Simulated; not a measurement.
# S8Mg2Sc4, a composed functional: a self-consistent calculation at fixed positions

Program: an electronic-structure code (development build), plane waves with its own PAW datasets. The cell is strained, with displaced atoms. It was generated, and needn't be a real material.

## Input

Lengths are in Å, energies in eV and positions fractional. Keys for the starting density, mixing and convergence are left out.

```yaml
crystal:
  lattice:
    - [0.01951, 5.556961, 5.408291]
    - [5.633288, 0.099827, 5.327975]
    - [5.688548, 5.531904, 0.044567]
  atoms:
    - { symbol: S, position: [0.387723, 0.377827, 0.385485] }
    - { symbol: S, position: [0.395888, 0.86622, 0.872163] }
    - { symbol: S, position: [0.375046, 0.381295, 0.856054] }
    - { symbol: S, position: [0.869805, 0.397098, 0.870375] }
    - { symbol: S, position: [0.855984, 0.377976, 0.382922] }
    - { symbol: S, position: [0.86916, 0.871644, 0.873192] }
    - { symbol: S, position: [0.389548, 0.854197, 0.380379] }
    - { symbol: S, position: [0.87518, 0.864613, 0.391478] }
    - { symbol: Mg, position: [0.984643, 0.017364, 0.996592] }
    - { symbol: Mg, position: [0.262564, 0.242861, 0.247518] }
    - { symbol: Sc, position: [0.625736, 0.624745, 0.620523] }
    - { symbol: Sc, position: [0.131985, 0.625495, 0.625922] }
    - { symbol: Sc, position: [0.623409, 0.629234, 0.118185] }
    - { symbol: Sc, position: [0.615842, 0.113419, 0.636341] }
kpoints:
  mp_grid: { grid: [3, 3, 3], shift: [0.5, 0.5, 0.5] }
magnetization:
  spin_polarized: false
scf:
  occupations: { method: cold, width: 0.3 }
  lower_state_search: "off"
hamiltonian:
  pseudopotentials: { kind: paw }
  xc: { exchange: { rpbe: 0.48, b88: 0.52 }, correlation: vwn5 }
basis:
  ecutwfc: 420
```

## Result

- Free energy: -19935.6340 eV per cell, -1423.9739 eV per atom (its zero depends on the PAW datasets)
- Energy extrapolated to zero smearing: -19935.6340 eV per cell
- Valence electrons: 112
- k-points at the start of the run: 14
- Spin: not polarised

Electrons near each atom are the smooth valence density's integral over a sphere (radii in Å: S 1.32, Mg 1.40, Sc 1.40). The spheres may overlap, only waves up to 11 Å⁻¹ are summed, and the values aren't ionic charges.

| Atom | Electrons |
|---|---|
| S 1 | 5.43 |
| S 2 | 5.45 |
| S 3 | 5.44 |
| S 4 | 5.46 |
| S 5 | 5.39 |
| S 6 | 5.43 |
| S 7 | 5.46 |
| S 8 | 5.42 |
| Mg 9 | 8.96 |
| Mg 10 | 8.91 |
| Sc 11 | 9.37 |
| Sc 12 | 9.38 |
| Sc 13 | 9.39 |
| Sc 14 | 9.40 |

Long-wave Fourier components of the smooth valence density, as its integral over the cell times exp(-iG·r), in electrons:

| h k l | d, Å | Re | Im |
|---|---|---|---|
| 1 1 1 | 6.406 | -6.09 | -6.16 |
| 1 0 0 | 6.378 | -7.42 | 6.31 |
| 0 0 1 | 6.333 | -5.09 | 6.57 |
| 0 1 0 | 6.251 | -5.02 | 5.67 |
| 0 1 1 | 5.651 | 0.39 | -1.21 |
| 1 0 1 | 5.493 | 0.66 | 1.49 |
| 1 1 0 | 5.345 | -1.03 | 0.12 |
| 1 1 2 | 3.966 | 15.8 | -1.36 |
| 1 -1 0 | 3.912 | 15.5 | 1.40 |
| 1 0 -1 | 3.896 | 15.5 | 0.95 |
| 2 1 1 | 3.876 | 15.6 | 2.05 |
| 1 2 1 | 3.870 | 15.6 | -1.18 |
| 0 1 -1 | 3.787 | 15.5 | -1.06 |
| 1 2 2 | 3.394 | 18.0 | -16.2 |

This state isn't known to be the ground state.
